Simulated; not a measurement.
# O12Sr4Mo2Co2, PBE +U: a self-consistent calculation at fixed positions

Program: an electronic-structure code (development build), plane waves with its own PAW datasets. The cell is a known structure type with other elements put in, at an estimated volume. It was generated, and needn't be a real material.

## Input

Lengths are in Å, energies in eV and positions fractional. Keys for the starting density, mixing and convergence are left out.

```yaml
crystal:
  lattice:
    - [3.89978058, 3.89978058, 7.79956116]
    - [7.79956116, 3.89978058, 3.89978058]
    - [3.89978058, 7.79956116, 3.89978058]
  atoms:
    - { symbol: O, position: [0.3693, 0.8921, 0.3693] }
    - { symbol: O, position: [0.8693, 0.3921, 0.8693] }
    - { symbol: O, position: [0.3693, 0.3693, 0.8921] }
    - { symbol: O, position: [0.8693, 0.8693, 0.3921] }
    - { symbol: O, position: [0.1307, 0.6079, 0.1307] }
    - { symbol: O, position: [0.6307, 0.1079, 0.6307] }
    - { symbol: O, position: [0.1307, 0.1307, 0.6079] }
    - { symbol: O, position: [0.6307, 0.6307, 0.1079] }
    - { symbol: O, position: [0.3921, 0.8693, 0.8693] }
    - { symbol: O, position: [0.8921, 0.3693, 0.3693] }
    - { symbol: O, position: [0.1079, 0.6307, 0.6307] }
    - { symbol: O, position: [0.6079, 0.1307, 0.1307] }
    - { symbol: Sr, position: [0.125, 0.125, 0.125] }
    - { symbol: Sr, position: [0.625, 0.625, 0.625] }
    - { symbol: Sr, position: [0.375, 0.375, 0.375] }
    - { symbol: Sr, position: [0.875, 0.875, 0.875] }
    - { symbol: Mo, position: [0.25, 0.25, 0.25] }
    - { symbol: Mo, position: [0.75, 0.75, 0.75] }
    - { symbol: Co, position: [0.0, 0.0, 0.0] }
    - { symbol: Co, position: [0.5, 0.5, 0.5] }
kpoints:
  mp_grid: { grid: [4, 4, 4], shift: [0.0, 0.0, 0.0] }
magnetization:
  spin_polarized: true
scf:
  occupations: { method: fermi_dirac }
hamiltonian:
  pseudopotentials: { kind: paw }
  xc: pbe
  hubbard:
    projectors: all-electron-ortho-atomic
    sites:
      - { species: Co, l: d, u: 6.94, j: 0.61 }
      - { species: Mo, l: d, u: 3.85, j: 0.75 }
basis:
  ecutwfc: 420
```

## Result

- Free energy: -41154.1385 eV per cell, -2057.7069 eV per atom (its zero depends on the PAW datasets)
- Energy extrapolated to zero smearing: -41154.1385 eV per cell
- Valence electrons: 174
- k-points at the start of the run: 36 (the crystal's symmetry wasn't imposed)
- Spin: collinear
- Total spin moment of the cell: about 0.0 μB

Electrons near each atom are the smooth valence density's integral over a sphere (radii in Å: O 0.95, Sr 1.40, Mo 1.40, Co 1.39). The spheres may overlap, only waves up to 11 Å⁻¹ are summed, and the values aren't ionic charges. The spin moments are the program's own, from other spheres that don't overlap.

| Atom | Electrons | Spin moment, μB |
|---|---|---|
| O 1 | 5.80 | 0.02 |
| O 2 | 5.80 | -0.02 |
| O 3 | 5.80 | 0.02 |
| O 4 | 5.81 | -0.02 |
| O 5 | 5.80 | -0.02 |
| O 6 | 5.80 | 0.02 |
| O 7 | 5.81 | -0.02 |
| O 8 | 5.80 | 0.02 |
| O 9 | 5.80 | -0.02 |
| O 10 | 5.81 | 0.02 |
| O 11 | 5.81 | 0.02 |
| O 12 | 5.80 | -0.02 |
| Sr 13 | 8.05 | 0.00 |
| Sr 14 | 8.05 | 0.00 |
| Sr 15 | 8.05 | 0.00 |
| Sr 16 | 8.05 | 0.00 |
| Mo 17 | 14.48 | 0.00 |
| Mo 18 | 14.48 | 0.00 |
| Co 19 | 16.79 | -2.60 |
| Co 20 | 16.79 | 2.60 |

Long-wave Fourier components of the smooth valence density, as its integral over the cell times exp(-iG·r), in electrons:

| h k l | d, Å | Re | Im |
|---|---|---|---|
| 0 1 1 | 4.503 | 3.99 | 0.00 |
| 1 0 1 | 4.503 | 3.97 | 0.00 |
| 1 1 0 | 4.503 | 3.99 | 0.00 |
| 2 2 2 | 4.503 | 3.97 | 0.00 |
| 2 1 1 | 3.900 | 43.0 | 0.00 |
| 1 1 2 | 3.900 | 43.0 | 0.00 |
| 1 2 1 | 3.900 | 43.0 | 0.00 |
| 2 2 1 | 3.579 | 0.03 | 0.00 |
| 1 2 2 | 3.579 | -0.03 | 0.00 |
| 1 0 -1 | 2.758 | 37.4 | 0.00 |
| 1 -1 0 | 2.758 | 37.4 | 0.00 |
| 3 2 3 | 2.758 | 37.3 | 0.00 |
| 0 1 -1 | 2.758 | 37.4 | 0.00 |
| 2 3 3 | 2.758 | 37.4 | 0.00 |

This state isn't known to be the ground state.
